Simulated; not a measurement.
# Ag2ErGe2, r2SCAN: a self-consistent calculation at fixed positions

Program: an electronic-structure code (development build), plane waves with its own PAW datasets. The cell is a known structure type with other elements put in, then strained and with its atoms displaced. It was generated, and needn't be a real material.

## Input

Lengths are in Å, energies in eV and positions fractional. Keys for the starting density, mixing and convergence are left out.

```yaml
crystal:
  lattice:
    - [-0.027587, 4.486894, 0.0684]
    - [4.381783, -0.027587, 0.061289]
    - [2.103664, 2.1477, -5.153207]
  atoms:
    - { symbol: Ag, position: [0.717527, 0.250042, 0.511768] }
    - { symbol: Ag, position: [0.266332, 0.747041, 0.50331] }
    - { symbol: Er, position: [0.040909, 0.990761, 0.009459] }
    - { symbol: Ge, position: [0.385557, 0.361906, 0.206626] }
    - { symbol: Ge, position: [0.622289, 0.639627, 0.78815] }
kpoints:
  mp_grid: { grid: [4, 5, 4], shift: [0.0, 0.0, 0.5] }
magnetization:
  spin_polarized: false
scf:
  occupations: { method: fermi_dirac }
  lower_state_search: standard
hamiltonian:
  pseudopotentials: { kind: paw }
  xc: r2scan
basis:
  ecutwfc: 500
```

## Result

- Free energy: -35911.7740 eV per cell, -7182.3548 eV per atom (its zero depends on the PAW datasets)
- Energy extrapolated to zero smearing: -35911.5738 eV per cell
- Valence electrons: 88
- k-points at the start of the run: 40
- Spin: not polarised

Electrons near each atom are the smooth valence density's integral over a sphere (radii in Å: Ag 1.40, Er 1.40, Ge 1.40). The spheres may overlap, only waves up to 11 Å⁻¹ are summed, and the values aren't ionic charges.

| Atom | Electrons |
|---|---|
| Ag 1 | 18.17 |
| Ag 2 | 18.16 |
| Er 3 | 19.88 |
| Ge 4 | 13.20 |
| Ge 5 | 13.22 |

Long-wave Fourier components of the smooth valence density, as its integral over the cell times exp(-iG·r), in electrons:

| h k l | d, Å | Re | Im |
|---|---|---|---|
| 0 0 1 | 5.215 | -8.03 | 0.54 |
| 1 0 0 | 4.168 | -4.69 | -4.24 |
| 0 1 0 | 4.080 | 2.27 | 1.06 |
| 1 0 1 | 4.074 | 1.06 | -5.16 |
| 0 1 1 | 3.998 | -2.20 | -0.30 |
| 1 -1 0 | 3.154 | 8.16 | -6.13 |
| 1 1 1 | 3.113 | 7.44 | -4.38 |
| 1 0 -1 | 2.790 | 26.5 | -2.66 |
| 0 1 -1 | 2.761 | 23.9 | 1.36 |
| 1 1 0 | 2.724 | 35.7 | -1.29 |
| 1 0 2 | 2.707 | 15.9 | -4.83 |
| 1 -1 -1 | 2.701 | 42.7 | -1.64 |
| 1 -1 1 | 2.697 | 37.9 | -5.10 |
| 0 1 2 | 2.686 | 15.3 | -0.60 |

This state isn't known to be the ground state.
